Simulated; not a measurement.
# YbSi2Ge2Ru2Tm, PBE: a self-consistent calculation at fixed positions

Program: an electronic-structure code (development build), plane waves with its own PAW datasets. The cell is a stack of two films. It was generated, and needn't be a real material.

## Input

Lengths are in Å, energies in eV and positions fractional. Keys for the starting density, mixing and convergence are left out.

```yaml
crystal:
  lattice:
    - [3.811545, -0.006281, 0.10605]
    - [1.897457, 5.197207, 0.13833]
    - [0.186386, 0.113252, 7.11372]
  atoms:
    - { symbol: Yb, position: [0.84243, 0.619143, 0.026321] }
    - { symbol: Si, position: [0.420271, 0.460802, 0.298782] }
    - { symbol: Si, position: [0.568032, 0.168143, 0.086676] }
    - { symbol: Ge, position: [0.483093, 0.03446, 0.866229] }
    - { symbol: Ge, position: [0.865708, 0.279964, 0.422436] }
    - { symbol: Ru, position: [0.425543, 0.087357, 0.504546] }
    - { symbol: Ru, position: [0.88305, 0.206485, 0.794493] }
    - { symbol: Tm, position: [0.164128, 0.651308, 0.654061] }
kpoints:
  mp_grid: { grid: [5, 4, 3], shift: [0.0, 0.5, 0.5] }
magnetization:
  spin_polarized: false
scf:
  occupations: { method: fermi_dirac }
hamiltonian:
  pseudopotentials: { kind: paw }
  xc: pbe
basis:
  ecutwfc: 420
```

## Result

- Free energy: -48317.7866 eV per cell, -6039.7233 eV per atom (its zero depends on the PAW datasets)
- Energy extrapolated to zero smearing: -48317.5359 eV per cell
- Valence electrons: 115
- k-points at the start of the run: 30
- Spin: not polarised

Electrons near each atom are the smooth valence density's integral over a sphere (radii in Å: Yb 1.40, Si 1.40, Ge 1.40, Ru 1.40, Tm 1.40). The spheres may overlap, only waves up to 11 Å⁻¹ are summed, and the values aren't ionic charges.

| Atom | Electrons |
|---|---|
| Yb 1 | 22.34 |
| Si 2 | 4.41 |
| Si 3 | 4.37 |
| Ge 4 | 14.59 |
| Ge 5 | 14.18 |
| Ru 6 | 15.61 |
| Ru 7 | 15.84 |
| Tm 8 | 21.01 |

Long-wave Fourier components of the smooth valence density, as its integral over the cell times exp(-iG·r), in electrons:

| h k l | d, Å | Re | Im |
|---|---|---|---|
| 0 0 1 | 7.103 | -1.73 | 27.0 |
| 0 1 0 | 5.198 | -3.26 | -7.25 |
| 0 1 1 | 4.261 | -10.1 | 22.2 |
| 0 1 -1 | 4.131 | -3.06 | 6.70 |
| 1 0 0 | 3.580 | 10.6 | 9.44 |
| 1 1 0 | 3.570 | -15.3 | 1.95 |
| 0 0 2 | 3.551 | 16.7 | 2.22 |
| 1 1 1 | 3.272 | -30.9 | -1.34 |
| 1 0 1 | 3.249 | 13.9 | 25.9 |
| 1 0 -1 | 3.147 | -8.85 | 18.3 |
| 1 1 -1 | 3.113 | -8.97 | -11.1 |
| 0 1 2 | 2.978 | 26.5 | 23.5 |
| 0 1 -2 | 2.889 | -31.9 | -16.7 |
| 1 1 2 | 2.599 | -7.88 | -8.07 |

This state isn't known to be the ground state.
